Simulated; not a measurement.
# GaCo2Hf, PBE: a self-consistent calculation at fixed positions

Program: an electronic-structure code (development build), plane waves with its own PAW datasets. The cell is a known structure type with other elements put in, at an estimated volume. It was generated, and needn't be a real material.

## Input

Lengths are in Å, energies in eV and positions fractional. Keys for the starting density, mixing and convergence are left out.

```yaml
crystal:
  lattice:
    - [0.0, 3.079263, 3.079263]
    - [3.079263, 0.0, 3.079263]
    - [3.079263, 3.079263, 0.0]
  atoms:
    - { symbol: Ga, position: [0.0, 0.0, 0.0] }
    - { symbol: Co, position: [0.25, 0.25, 0.25] }
    - { symbol: Co, position: [0.75, 0.75, 0.75] }
    - { symbol: Hf, position: [0.5, 0.5, 0.5] }
kpoints:
  mp_grid: { grid: [5, 5, 5], shift: [0.0, 0.0, 0.0] }
magnetization:
  spin_polarized: false
scf:
  occupations: { method: fermi_dirac }
  lower_state_search: "off"
hamiltonian:
  pseudopotentials: { kind: paw }
  xc: pbe
basis:
  ecutwfc: 420
```

## Result

- Free energy: -29758.3875 eV per cell, -7439.5969 eV per atom (its zero depends on the PAW datasets)
- Energy extrapolated to zero smearing: -29758.3236 eV per cell
- Valence electrons: 73
- k-points at the start of the run: 10
- Spin: not polarised

Electrons near each atom are the smooth valence density's integral over a sphere (radii in Å: Ga 1.40, Co 1.39, Hf 1.40). The spheres may overlap, only waves up to 11 Å⁻¹ are summed, and the values aren't ionic charges.

| Atom | Electrons |
|---|---|
| Ga 1 | 12.17 |
| Co 2 | 16.78 |
| Co 3 | 16.78 |
| Hf 4 | 24.06 |

Long-wave Fourier components of the smooth valence density, as its integral over the cell times exp(-iG·r), in electrons:

| h k l | d, Å | Re | Im |
|---|---|---|---|
| 0 1 0 | 3.556 | -9.32 | 0.00 |
| 1 0 0 | 3.556 | -9.32 | 0.00 |
| 0 0 1 | 3.556 | -9.32 | 0.00 |
| 1 1 1 | 3.556 | -9.32 | 0.00 |
| 0 1 1 | 3.079 | 1.29 | 0.00 |
| 1 0 1 | 3.079 | 1.29 | 0.00 |
| 1 1 0 | 3.079 | 1.29 | 0.00 |
| 0 1 -1 | 2.177 | 41.1 | 0.00 |
| 1 0 -1 | 2.177 | 41.1 | 0.00 |
| 1 -1 0 | 2.177 | 41.1 | 0.00 |
| 1 2 1 | 2.177 | 41.1 | 0.00 |
| 2 1 1 | 2.177 | 41.1 | 0.00 |
| 1 1 2 | 2.177 | 41.1 | 0.00 |
| 0 1 2 | 1.857 | -4.53 | 0.00 |

This state isn't known to be the ground state.
